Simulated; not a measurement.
# K2S2Rb2, a composed functional: a self-consistent calculation at fixed positions

Program: an electronic-structure code (development build), plane waves with its own PAW datasets. The cell is a known structure type with other elements put in, then strained and with its atoms displaced. It was generated, and needn't be a real material.

## Input

Lengths are in Å, energies in eV and positions fractional. Keys for the starting density, mixing and convergence are left out.

```yaml
crystal:
  lattice:
    - [4.767481, 0.011349, -0.001869]
    - [0.011349, 4.851616, -0.001616]
    - [-0.003065, -0.002651, 8.107055]
  atoms:
    - { symbol: K, position: [0.958615, 0.024516, 0.001122] }
    - { symbol: K, position: [0.52268, 0.538789, 0.038799] }
    - { symbol: S, position: [0.00088, 0.443726, 0.195313] }
    - { symbol: S, position: [0.556878, 0.949931, 0.826718] }
    - { symbol: Rb, position: [0.987201, 0.588339, 0.663931] }
    - { symbol: Rb, position: [0.542835, 0.044632, 0.352007] }
kpoints:
  mp_grid: { grid: [4, 4, 3], shift: [0.5, 0.0, 0.5] }
magnetization:
  spin_polarized: false
scf:
  occupations: { method: fermi_dirac, width: 0.1466 }
  lower_state_search: "off"
hamiltonian:
  pseudopotentials: { kind: paw }
  xc:
    exchange: { pbe: { weight: 1.0, kappa: 0.844, mu: 0.172 } }
    correlation: lyp
basis:
  ecutwfc: 420
```

## Result

- Free energy: -11325.1301 eV per cell, -1887.5217 eV per atom (its zero depends on the PAW datasets)
- Energy extrapolated to zero smearing: -11325.1298 eV per cell
- Valence electrons: 48
- k-points at the start of the run: 24
- Spin: not polarised

Electrons near each atom are the smooth valence density's integral over a sphere (radii in Å: K 1.40, S 1.32, Rb 1.40). The spheres may overlap, only waves up to 11 Å⁻¹ are summed, and the values aren't ionic charges.

| Atom | Electrons |
|---|---|
| K 1 | 8.14 |
| K 2 | 8.06 |
| S 3 | 5.38 |
| S 4 | 5.41 |
| Rb 5 | 7.46 |
| Rb 6 | 7.45 |

Long-wave Fourier components of the smooth valence density, as the integral over the cell of the density times exp(-iG·r), in electrons:

| h k l | d, Å | Re | Im |
|---|---|---|---|
| 0 0 1 | 8.107 | 11.8 | -1.87 |
| 0 1 0 | 4.852 | 0.88 | 2.03 |
| 1 0 0 | 4.767 | 0.36 | 6.49 |
| 0 1 -1 | 4.164 | 6.13 | -0.18 |
| 0 1 1 | 4.162 | -6.01 | 0.23 |
| 1 0 -1 | 4.111 | 0.25 | -1.21 |
| 1 0 1 | 4.108 | -0.29 | 5.27 |
| 0 0 2 | 4.053 | 1.96 | -1.85 |
| 1 1 0 | 3.409 | -4.08 | 2.20 |
| 1 -1 0 | 3.393 | -3.66 | 3.13 |
| 1 1 -1 | 3.143 | 13.5 | -2.50 |
| 1 1 1 | 3.141 | 10.6 | -5.64 |
| 1 -1 -1 | 3.130 | 10.8 | 5.44 |
| 1 -1 1 | 3.129 | 14.1 | 4.87 |

This state isn't known to be the ground state.
